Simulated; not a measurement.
# Sm6Sb2O6, PBE: a self-consistent calculation at fixed positions

Program: an electronic-structure code (development build), plane waves with its own PAW datasets. The cell matches entry 4102588 of the Crystallography Open Database, at 0.985 times its volume per atom.

## Input

Lengths are in Å, energies in eV and positions fractional. Keys for the starting density, mixing and convergence are left out.

```yaml
crystal:
  lattice:
    - [0.0, 3.929615, 0.0]
    - [6.631431, -1.964808, 0.0]
    - [-1.008393, 1.964808, -10.438743]
  atoms:
    - { symbol: Sm, position: [0.11901, 0.79415, 0.55613] }
    - { symbol: Sm, position: [0.88099, 0.20585, 0.44387] }
    - { symbol: Sm, position: [0.34352, 0.89398, 0.20694] }
    - { symbol: Sm, position: [0.65648, 0.10602, 0.79306] }
    - { symbol: Sm, position: [0.87253, 0.64543, 0.90037] }
    - { symbol: Sm, position: [0.12747, 0.35457, 0.09963] }
    - { symbol: Sb, position: [0.38089, 0.44292, 0.68114] }
    - { symbol: Sb, position: [0.61911, 0.55708, 0.31886] }
    - { symbol: O, position: [0.311, 0.0315, 0.4095] }
    - { symbol: O, position: [0.689, 0.9685, 0.5905] }
    - { symbol: O, position: [0.3367, 0.6878, 0.0144] }
    - { symbol: O, position: [0.6633, 0.3122, 0.9856] }
    - { symbol: O, position: [0.9358, 0.0679, 0.1963] }
    - { symbol: O, position: [0.0642, 0.9321, 0.8037] }
kpoints:
  mp_grid: { grid: [5, 3, 2], shift: [0.0, 0.0, 0.0] }
magnetization:
  spin_polarized: false
scf:
  occupations: { method: fermi_dirac }
  lower_state_search: "off"
hamiltonian:
  pseudopotentials: { kind: paw }
  xc: pbe
basis:
  ecutwfc: 420
```

## Result

- Free energy: -65837.1520 eV per cell, -4702.6537 eV per atom (its zero depends on the PAW datasets)
- Energy extrapolated to zero smearing: -65834.9806 eV per cell
- Valence electrons: 162
- k-points at the start of the run: 16
- Spin: not polarised

Electrons near each atom are the smooth valence density's integral over a sphere (radii in Å: Sm 1.40, Sb 1.40, O 0.95). The spheres may overlap, only waves up to 11 Å⁻¹ are summed, and the values aren't ionic charges.

| Atom | Electrons |
|---|---|
| Sm 1 | 13.76 |
| Sm 2 | 13.76 |
| Sm 3 | 13.84 |
| Sm 4 | 13.84 |
| Sm 5 | 13.82 |
| Sm 6 | 13.82 |
| Sb 7 | 13.21 |
| Sb 8 | 13.21 |
| O 9 | 5.72 |
| O 10 | 5.72 |
| O 11 | 5.66 |
| O 12 | 5.66 |
| O 13 | 5.67 |
| O 14 | 5.67 |

Long-wave Fourier components of the smooth valence density, as its integral over the cell times exp(-iG·r), in electrons:

| h k l | d, Å | Re | Im |
|---|---|---|---|
| 0 0 1 | 10.439 | -2.13 | 0.00 |
| 0 1 0 | 6.601 | 4.59 | 0.00 |
| 0 1 -1 | 5.838 | -12.7 | 0.00 |
| 0 1 1 | 5.351 | -15.8 | 0.00 |
| 0 0 2 | 5.219 | -3.85 | 0.00 |
| 0 1 -2 | 4.300 | -7.48 | 0.00 |
| 0 1 2 | 3.915 | -8.78 | 0.00 |
| 1 -1 1 | 3.724 | 3.06 | 0.00 |
| 1 0 0 | 3.724 | 3.06 | 0.00 |
| 1 0 1 | 3.689 | -7.74 | 0.00 |
| 1 -1 0 | 3.689 | -7.74 | 0.00 |
| 0 0 3 | 3.480 | -8.35 | 0.00 |
| 1 0 -1 | 3.351 | 10.7 | 0.00 |
| 1 -1 2 | 3.351 | 10.7 | 0.00 |

This state isn't known to be the ground state.
